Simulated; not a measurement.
# Pd3Cd3Ce3, r2SCAN: a self-consistent calculation at fixed positions

Program: an electronic-structure code (development build), plane waves with its own PAW datasets. The cell is a known structure type with other elements put in, at an estimated volume. It was generated, and needn't be a real material.

## Input

Lengths are in Å, energies in eV and positions fractional. Keys for the starting density, mixing and convergence are left out.

```yaml
crystal:
  lattice:
    - [7.76966, 0.0, 0.0]
    - [-3.88483, 6.728723, 0.0]
    - [0.0, 0.0, 4.068971]
  atoms:
    - { symbol: Pd, position: [0.0, 0.0, 0.0] }
    - { symbol: Cd, position: [0.7487, 0.0, 0.5] }
    - { symbol: Cd, position: [0.2513, 0.2513, 0.5] }
    - { symbol: Cd, position: [0.0, 0.7487, 0.5] }
    - { symbol: Pd, position: [0.3333, 0.6667, 0.5] }
    - { symbol: Pd, position: [0.6667, 0.3333, 0.5] }
    - { symbol: Ce, position: [0.40834, 0.0, 0.0] }
    - { symbol: Ce, position: [0.59166, 0.59166, 0.0] }
    - { symbol: Ce, position: [0.0, 0.40834, 0.0] }
kpoints:
  mp_grid: { grid: [3, 3, 5], shift: [0.0, 0.0, 0.5] }
magnetization:
  spin_polarized: false
scf:
  occupations: { method: fermi_dirac }
  lower_state_search: standard
hamiltonian:
  pseudopotentials: { kind: paw }
  xc: r2scan
basis:
  ecutwfc: 500
```

## Result

- Free energy: -65536.3040 eV per cell, -7281.8116 eV per atom (its zero depends on the PAW datasets)
- Energy extrapolated to zero smearing: -65535.9755 eV per cell
- Valence electrons: 150
- k-points at the start of the run: 12
- Spin: not polarised

Electrons near each atom are the smooth valence density's integral over a sphere (radii in Å: Pd 1.40, Cd 1.40, Ce 1.40). The spheres may overlap, only waves up to 11 Å⁻¹ are summed, and the values aren't ionic charges.

| Atom | Electrons |
|---|---|
| Pd 1 | 17.32 |
| Cd 2 | 18.84 |
| Cd 3 | 18.84 |
| Cd 4 | 18.84 |
| Pd 5 | 17.32 |
| Pd 6 | 17.32 |
| Ce 7 | 9.24 |
| Ce 8 | 9.24 |
| Ce 9 | 9.24 |

Long-wave Fourier components of the smooth valence density, as its integral over the cell times exp(-iG·r), in electrons:

| h k l | d, Å | Re | Im |
|---|---|---|---|
| 0 1 0 | 6.729 | 11.5 | 0.00 |
| 1 0 0 | 6.729 | 11.5 | 0.00 |
| 1 -1 0 | 6.729 | 11.5 | 0.00 |
| 0 0 1 | 4.069 | -41.5 | 0.00 |
| 1 1 0 | 3.885 | 17.4 | 18.5 |
| 1 -2 0 | 3.885 | 17.4 | 18.5 |
| 2 -1 0 | 3.885 | 17.4 | -18.5 |
| 0 1 1 | 3.482 | 7.72 | 0.00 |
| 0 1 -1 | 3.482 | 7.72 | 0.00 |
| 1 0 1 | 3.482 | 7.72 | 0.00 |
| 1 0 -1 | 3.482 | 7.72 | 0.00 |
| 1 -1 1 | 3.482 | 7.73 | 0.00 |
| 1 -1 -1 | 3.482 | 7.73 | 0.00 |
| 0 2 0 | 3.364 | -4.70 | 0.00 |

This state isn't known to be the ground state.
